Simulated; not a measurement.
# N2Ce6, PBEsol +U: a self-consistent calculation at fixed positions

Program: an electronic-structure code (development build), plane waves with its own PAW datasets. The cell is a known structure type with other elements put in, at an estimated volume. It was generated, and needn't be a real material.

## Input

Lengths are in Å, energies in eV and positions fractional. Keys for the starting density, mixing and convergence are left out.

```yaml
crystal:
  lattice:
    - [7.45534939, 0.0, 0.0]
    - [-3.72767419, 6.45652556, 0.0]
    - [0.0, 0.0, 7.25840064]
  atoms:
    - { symbol: "N", position: [0.0, 0.0, 0.0] }
    - { symbol: "N", position: [0.0, 0.0, 0.5] }
    - { symbol: Ce, position: [0.26, 0.0, 0.25], spin: 1.0 }
    - { symbol: Ce, position: [0.26, 0.26, 0.75], spin: 1.0 }
    - { symbol: Ce, position: [0.0, 0.26, 0.25], spin: 1.0 }
    - { symbol: Ce, position: [0.74, 0.0, 0.75], spin: 1.0 }
    - { symbol: Ce, position: [0.74, 0.74, 0.25], spin: 1.0 }
    - { symbol: Ce, position: [0.0, 0.74, 0.75], spin: 1.0 }
kpoints:
  mp_grid: { grid: [3, 3, 3], shift: [0.0, 0.0, 0.5] }
magnetization:
  spin_polarized: true
scf:
  occupations: { method: fermi_dirac }
  lower_state_search: "off"
hamiltonian:
  pseudopotentials: { kind: paw }
  xc: pbesol
  hubbard:
    projectors: all-electron-ortho-atomic
    sites: [{ species: Ce, l: f, u_eff: 2.28 }]
basis:
  ecutwfc: 420
```

## Result

- Free energy: -39661.3942 eV per cell, -4957.6743 eV per atom (its zero depends on the PAW datasets)
- Energy extrapolated to zero smearing: -39661.1819 eV per cell
- Valence electrons: 82
- k-points at the start of the run: 6
- Spin: collinear
- Total spin moment of the cell: about 10.5 μB

Electrons near each atom are the smooth valence density's integral over a sphere (radii in Å: N 1.02, Ce 1.40). The spheres may overlap, only waves up to 11 Å⁻¹ are summed, and the values aren't ionic charges. The spin moments are the program's own, from other spheres that don't overlap.

| Atom | Electrons | Spin moment, μB |
|---|---|---|
| N 1 | 4.63 | -0.06 |
| N 2 | 4.63 | -0.06 |
| Ce 3 | 9.26 | 1.16 |
| Ce 4 | 9.26 | 1.16 |
| Ce 5 | 9.26 | 1.16 |
| Ce 6 | 9.26 | 1.16 |
| Ce 7 | 9.26 | 1.16 |
| Ce 8 | 9.26 | 1.16 |

Long-wave Fourier components of the smooth valence density, as its integral over the cell times exp(-iG·r), in electrons:

| h k l | d, Å | Re | Im |
|---|---|---|---|
| 1 -1 0 | 6.457 | 26.0 | 0.00 |
| 0 1 0 | 6.457 | 26.0 | 0.00 |
| 1 0 0 | 6.457 | 26.0 | 0.00 |
| 1 1 0 | 3.728 | -5.45 | 0.00 |
| 1 -2 0 | 3.728 | -5.45 | 0.00 |
| 2 -1 0 | 3.728 | -5.45 | 0.00 |
| 0 0 2 | 3.629 | -28.1 | 0.00 |
| 1 1 1 | 3.316 | -22.3 | 0.00 |
| 1 1 -1 | 3.316 | 22.3 | 0.00 |
| 1 -2 1 | 3.316 | -22.3 | 0.00 |
| 1 -2 -1 | 3.316 | 22.3 | 0.00 |
| 2 -1 1 | 3.316 | 22.3 | 0.00 |
| 2 -1 -1 | 3.316 | -22.3 | 0.00 |
| 2 -2 0 | 3.228 | -2.76 | 0.00 |

This state isn't known to be the ground state. An open f shell has many self-consistent states, and a run often ends in a higher one.
